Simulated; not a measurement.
# AuLu, r2SCAN: a self-consistent calculation at fixed positions

Program: an electronic-structure code (development build), plane waves with its own PAW datasets. The cell matches entry 1510226 of the Crystallography Open Database, at 1.006 times its volume per atom.

## Input

Lengths are in Å, energies in eV and positions fractional. Keys for the starting density, mixing and convergence are left out.

```yaml
crystal:
  lattice:
    - [3.50254, 0.0, 0.0]
    - [0.0, 3.50254, 0.0]
    - [0.0, 0.0, 3.50254]
  atoms:
    - { symbol: Au, position: [0.0, 0.0, 0.0] }
    - { symbol: Lu, position: [0.5, 0.5, 0.5] }
kpoints:
  mp_grid: { grid: [5, 5, 5], shift: [0.5, 0.5, 0.5] }
magnetization:
  spin_polarized: false
scf:
  occupations: { method: fermi_dirac }
  lower_state_search: "off"
hamiltonian:
  pseudopotentials: { kind: paw }
  xc: r2scan
basis:
  ecutwfc: 500
```

## Result

- Free energy: -27908.9977 eV per cell, -13954.4988 eV per atom (its zero depends on the PAW datasets)
- Energy extrapolated to zero smearing: -27908.9725 eV per cell
- Valence electrons: 44
- k-points at the start of the run: 10
- Spin: not polarised

Electrons near each atom are the smooth valence density's integral over a sphere (radii in Å: Au 1.40, Lu 1.40). The spheres may overlap, only waves up to 11 Å⁻¹ are summed, and the values aren't ionic charges.

| Atom | Electrons |
|---|---|
| Au 1 | 17.94 |
| Lu 2 | 22.81 |

Long-wave Fourier components of the smooth valence density, as its integral over the cell times exp(-iG·r), in electrons:

| h k l | d, Å | Re | Im |
|---|---|---|---|
| 0 0 1 | 3.502 | -5.33 | 0.00 |
| 0 1 0 | 3.502 | -5.33 | 0.00 |
| 1 0 0 | 3.502 | -5.33 | 0.00 |
| 0 1 1 | 2.477 | 24.7 | 0.00 |
| 0 1 -1 | 2.477 | 24.7 | 0.00 |
| 1 0 1 | 2.477 | 24.7 | 0.00 |
| 1 0 -1 | 2.477 | 24.7 | 0.00 |
| 1 1 0 | 2.477 | 24.7 | 0.00 |
| 1 -1 0 | 2.477 | 24.7 | 0.00 |
| 1 1 1 | 2.022 | -5.70 | 0.00 |
| 1 1 -1 | 2.022 | -5.70 | 0.00 |
| 1 -1 1 | 2.022 | -5.70 | 0.00 |
| 1 -1 -1 | 2.022 | -5.70 | 0.00 |
| 0 0 2 | 1.751 | 16.2 | 0.00 |

This state isn't known to be the ground state.
